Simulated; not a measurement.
# O8S2Sc4Se2Yb4, PBE: a self-consistent calculation at fixed positions

Program: an electronic-structure code (development build), plane waves with its own PAW datasets. The cell is a stack of two films. It was generated, and needn't be a real material.

## Input

Lengths are in Å, energies in eV and positions fractional. Keys for the starting density, mixing and convergence are left out.

```yaml
crystal:
  lattice:
    - [3.671477, -0.001595, 0.000794]
    - [1.837118, -3.183078, 0.002028]
    - [0.005809, -0.013775, 26.854213]
  atoms:
    - { symbol: O, position: [0.215403, 0.897083, 0.024107] }
    - { symbol: O, position: [0.582016, 0.230459, 0.245309] }
    - { symbol: O, position: [0.203526, 0.899226, 0.194088] }
    - { symbol: O, position: [0.491021, 0.23961, 0.417625] }
    - { symbol: S, position: [0.831168, 0.582049, 0.11333] }
    - { symbol: S, position: [0.883649, 0.554776, 0.326737] }
    - { symbol: Sc, position: [0.137063, 0.955762, 0.390237] }
    - { symbol: Sc, position: [0.523146, 0.252267, 0.174453] }
    - { symbol: Sc, position: [0.169592, 0.91482, 0.261624] }
    - { symbol: Sc, position: [0.499343, 0.183374, 0.046883] }
    - { symbol: Se, position: [0.261195, 0.984573, 0.488273] }
    - { symbol: Se, position: [0.215438, 0.978304, 0.750642] }
    - { symbol: O, position: [0.551849, 0.320284, 0.648482] }
    - { symbol: O, position: [0.561077, 0.305143, 0.920104] }
    - { symbol: O, position: [0.91343, 0.627376, 0.581678] }
    - { symbol: O, position: [0.864336, 0.620706, 0.854818] }
    - { symbol: Yb, position: [0.564085, 0.297908, 0.558854] }
    - { symbol: Yb, position: [0.587227, 0.285972, 0.830491] }
    - { symbol: Yb, position: [0.896483, 0.66209, 0.675894] }
    - { symbol: Yb, position: [0.878433, 0.64467, 0.948609] }
kpoints:
  mp_grid: { grid: [6, 6, 1], shift: [0.0, 0.0, 0.0] }
magnetization:
  spin_polarized: false
scf:
  occupations: { method: fermi_dirac }
  lower_state_search: "off"
hamiltonian:
  pseudopotentials: { kind: paw }
  xc: pbe
basis:
  ecutwfc: 420
```

## Result

- Free energy: -81035.1179 eV per cell, -4051.7559 eV per atom (its zero depends on the PAW datasets)
- Energy extrapolated to zero smearing: -81034.7192 eV per cell
- Valence electrons: 232
- k-points at the start of the run: 20
- Spin: not polarised

Electrons near each atom are the smooth valence density's integral over a sphere (radii in Å: O 0.95, S 1.32, Sc 1.40, Se 1.40, Yb 1.40). The spheres may overlap, only waves up to 11 Å⁻¹ are summed, and the values aren't ionic charges.

| Atom | Electrons |
|---|---|
| O 1 | 5.65 |
| O 2 | 5.81 |
| O 3 | 5.82 |
| O 4 | 5.57 |
| S 5 | 5.46 |
| S 6 | 5.45 |
| Sc 7 | 9.59 |
| Sc 8 | 10.04 |
| Sc 9 | 10.38 |
| Sc 10 | 9.79 |
| Se 11 | 14.96 |
| Se 12 | 15.09 |
| O 13 | 5.68 |
| O 14 | 5.67 |
| O 15 | 5.69 |
| O 16 | 5.71 |
| Yb 17 | 22.21 |
| Yb 18 | 22.19 |
| Yb 19 | 22.10 |
| Yb 20 | 22.16 |

Long-wave Fourier components of the smooth valence density, as its integral over the cell times exp(-iG·r), in electrons:

| h k l | d, Å | Re | Im |
|---|---|---|---|
| 0 0 1 | 26.854 | -3.59 | 33.2 |
| 0 0 2 | 13.427 | 2.41 | -2.53 |
| 0 0 3 | 8.951 | -6.84 | 22.3 |
| 0 0 4 | 6.714 | 8.70 | 7.83 |
| 0 0 5 | 5.371 | 8.09 | -0.02 |
| 0 0 6 | 4.476 | 7.03 | -14.4 |
| 0 0 7 | 3.836 | 1.15 | 37.6 |
| 0 0 8 | 3.357 | -37.6 | -3.28 |
| 0 1 0 | 3.182 | 1.68 | -13.1 |
| 1 1 0 | 3.182 | 4.46 | 25.4 |
| 1 0 0 | 3.179 | -12.8 | 12.1 |
| 0 1 1 | 3.160 | -14.4 | -16.1 |
| 0 1 -1 | 3.160 | -10.0 | 31.7 |
| 1 1 1 | 3.160 | -26.6 | -6.41 |

This state isn't known to be the ground state.
